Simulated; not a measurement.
# Fe5Ba2LaS6, r2SCAN: a self-consistent calculation at fixed positions

Program: an electronic-structure code (development build), plane waves with its own PAW datasets. The cell is a known structure type with other elements put in, then strained and with its atoms displaced. It was generated, and needn't be a real material.

## Input

Lengths are in Å, energies in eV and positions fractional. Keys for the starting density, mixing and convergence are left out.

```yaml
crystal:
  lattice:
    - [-0.099168, 4.137133, 0.005712]
    - [6.796378, -2.231645, -0.003145]
    - [0.912613, -0.037139, -10.6775]
  atoms:
    - { symbol: Fe, position: [0.02276, 0.044152, 0.742439] }
    - { symbol: Fe, position: [0.985341, 0.949564, 0.252991] }
    - { symbol: Fe, position: [0.05045, 0.006803, 0.02639] }
    - { symbol: Ba, position: [0.276032, 0.506622, 0.294924] }
    - { symbol: Ba, position: [0.766064, 0.512072, 0.715219] }
    - { symbol: La, position: [0.532761, 0.009412, 0.493179] }
    - { symbol: S, position: [0.136719, 0.293045, 0.901202] }
    - { symbol: S, position: [0.835545, 0.689067, 0.098237] }
    - { symbol: S, position: [0.163018, 0.268175, 0.540581] }
    - { symbol: S, position: [0.924966, 0.739814, 0.430216] }
    - { symbol: Fe, position: [0.367595, 0.709711, 0.957504] }
    - { symbol: Fe, position: [0.654182, 0.317009, 0.027812] }
    - { symbol: S, position: [0.409088, 0.815581, 0.73486] }
    - { symbol: S, position: [0.632905, 0.186213, 0.260713] }
kpoints:
  mp_grid: { grid: [5, 3, 2], shift: [0.0, 0.5, 0.0] }
magnetization:
  spin_polarized: false
scf:
  occupations: { method: fermi_dirac, width: 0.0412 }
  lower_state_search: "off"
hamiltonian:
  pseudopotentials: { kind: paw }
  xc: r2scan
basis:
  ecutwfc: 500
```

## Result

- Free energy: -46062.0465 eV per cell, -3290.1462 eV per atom (its zero depends on the PAW datasets)
- Energy extrapolated to zero smearing: -46061.9836 eV per cell
- Valence electrons: 147
- k-points at the start of the run: 16
- Spin: not polarised

Electrons near each atom are the smooth valence density's integral over a sphere (radii in Å: Fe 1.40, Ba 1.40, La 1.40, S 1.32). The spheres may overlap, only waves up to 11 Å⁻¹ are summed, and the values aren't ionic charges.

| Atom | Electrons |
|---|---|
| Fe 1 | 15.25 |
| Fe 2 | 15.50 |
| Fe 3 | 15.62 |
| Ba 4 | 7.44 |
| Ba 5 | 7.41 |
| La 6 | 8.32 |
| S 7 | 5.41 |
| S 8 | 5.44 |
| S 9 | 5.45 |
| S 10 | 5.52 |
| Fe 11 | 15.19 |
| Fe 12 | 15.24 |
| S 13 | 5.43 |
| S 14 | 5.38 |

Long-wave Fourier components of the smooth valence density, as its integral over the cell times exp(-iG·r), in electrons:

| h k l | d, Å | Re | Im |
|---|---|---|---|
| 0 0 1 | 10.677 | 27.7 | -2.46 |
| 0 1 0 | 6.716 | 26.5 | 0.96 |
| 0 1 1 | 5.917 | -0.68 | -1.97 |
| 0 1 -1 | 5.479 | -4.00 | 2.54 |
| 0 0 2 | 5.339 | 7.44 | -0.54 |
| 0 1 2 | 4.364 | -17.2 | -8.06 |
| 0 1 -2 | 4.016 | -1.53 | 1.50 |
| 1 -1 0 | 4.005 | 21.1 | -4.26 |
| 1 0 0 | 3.899 | 20.0 | -2.74 |
| 1 -1 -1 | 3.785 | 12.1 | -1.55 |
| 1 -1 1 | 3.716 | -5.99 | -6.66 |
| 1 0 1 | 3.689 | 6.93 | -4.44 |
| 1 0 -1 | 3.636 | -6.72 | 1.22 |
| 0 0 3 | 3.559 | 30.3 | -5.24 |

This state isn't known to be the ground state.
